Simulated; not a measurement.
# Cs2P4Al, r2SCAN with spin-orbit coupling: a self-consistent calculation at fixed positions

Program: an electronic-structure code (development build), plane waves with its own PAW datasets. The cell is a known structure type with other elements put in, then strained and with its atoms displaced. It was generated, and needn't be a real material.

## Input

Lengths are in Å, energies in eV and positions fractional. Keys for the starting density, mixing and convergence are left out.

```yaml
crystal:
  lattice:
    - [-0.053332, 4.766073, 0.032091]
    - [4.760074, -0.053332, -0.117835]
    - [2.554511, 2.301592, -7.917376]
  atoms:
    - { symbol: Cs, position: [0.353951, 0.326078, 0.311008] }
    - { symbol: Cs, position: [0.636175, 0.598814, 0.697484] }
    - { symbol: P, position: [0.423113, 0.026522, 0.971749] }
    - { symbol: P, position: [0.048354, 0.497678, 0.979558] }
    - { symbol: Al, position: [0.001536, 0.97639, 0.008246] }
    - { symbol: P, position: [0.15427, 0.11048, 0.755789] }
    - { symbol: P, position: [0.885412, 0.930339, 0.249628] }
kpoints:
  mp_grid: { grid: [4, 4, 3], shift: [0.0, 0.5, 0.5] }
magnetization:
  noncollinear: true
  spin_orbit: true
scf:
  occupations: { method: methfessel_paxton, width: 0.0627 }
hamiltonian:
  pseudopotentials: { kind: paw_fr }
  xc: r2scan
basis:
  ecutwfc: 500
```

## Result

- Free energy: -14917.3239 eV per cell, -2131.0463 eV per atom (its zero depends on the PAW datasets)
- Energy extrapolated to zero smearing: -14917.3241 eV per cell
- Valence electrons: 41
- k-points at the start of the run: 24
- Spin: spinor wavefunctions, with every site's spin moment under 0.01 μB

Electrons near each atom are the smooth valence density's integral over a sphere (radii in Å: Cs 1.40, P 1.39, Al 1.40). The spheres may overlap, only waves up to 11 Å⁻¹ are summed, and the values aren't ionic charges.

| Atom | Electrons |
|---|---|
| Cs 1 | 6.72 |
| Cs 2 | 6.77 |
| P 3 | 4.61 |
| P 4 | 4.36 |
| Al 5 | 3.84 |
| P 6 | 4.63 |
| P 7 | 4.60 |

Long-wave Fourier components of the smooth valence density, as its integral over the cell times exp(-iG·r), in electrons:

| h k l | d, Å | Re | Im |
|---|---|---|---|
| 0 0 1 | 7.867 | 5.96 | 1.29 |
| 0 1 1 | 4.616 | 0.05 | -1.95 |
| 1 0 0 | 4.577 | -0.68 | -3.23 |
| 1 0 1 | 4.544 | 1.71 | -3.45 |
| 0 1 0 | 4.490 | 0.07 | -2.60 |
| 0 0 2 | 3.933 | -6.27 | 2.12 |
| 0 1 2 | 3.614 | 4.99 | 2.00 |
| 1 0 -1 | 3.549 | 4.79 | -0.84 |
| 1 0 2 | 3.504 | 6.32 | -1.71 |
| 0 1 -1 | 3.438 | 5.14 | 1.84 |
| 1 -1 0 | 3.403 | 8.74 | -2.38 |
| 1 1 1 | 3.329 | 8.03 | -0.21 |
| 1 -1 -1 | 3.176 | -6.39 | 0.29 |
| 1 1 2 | 3.095 | -6.36 | -1.63 |

A later search on this cell and these settings reached a lower state, so the state above isn't the ground state.
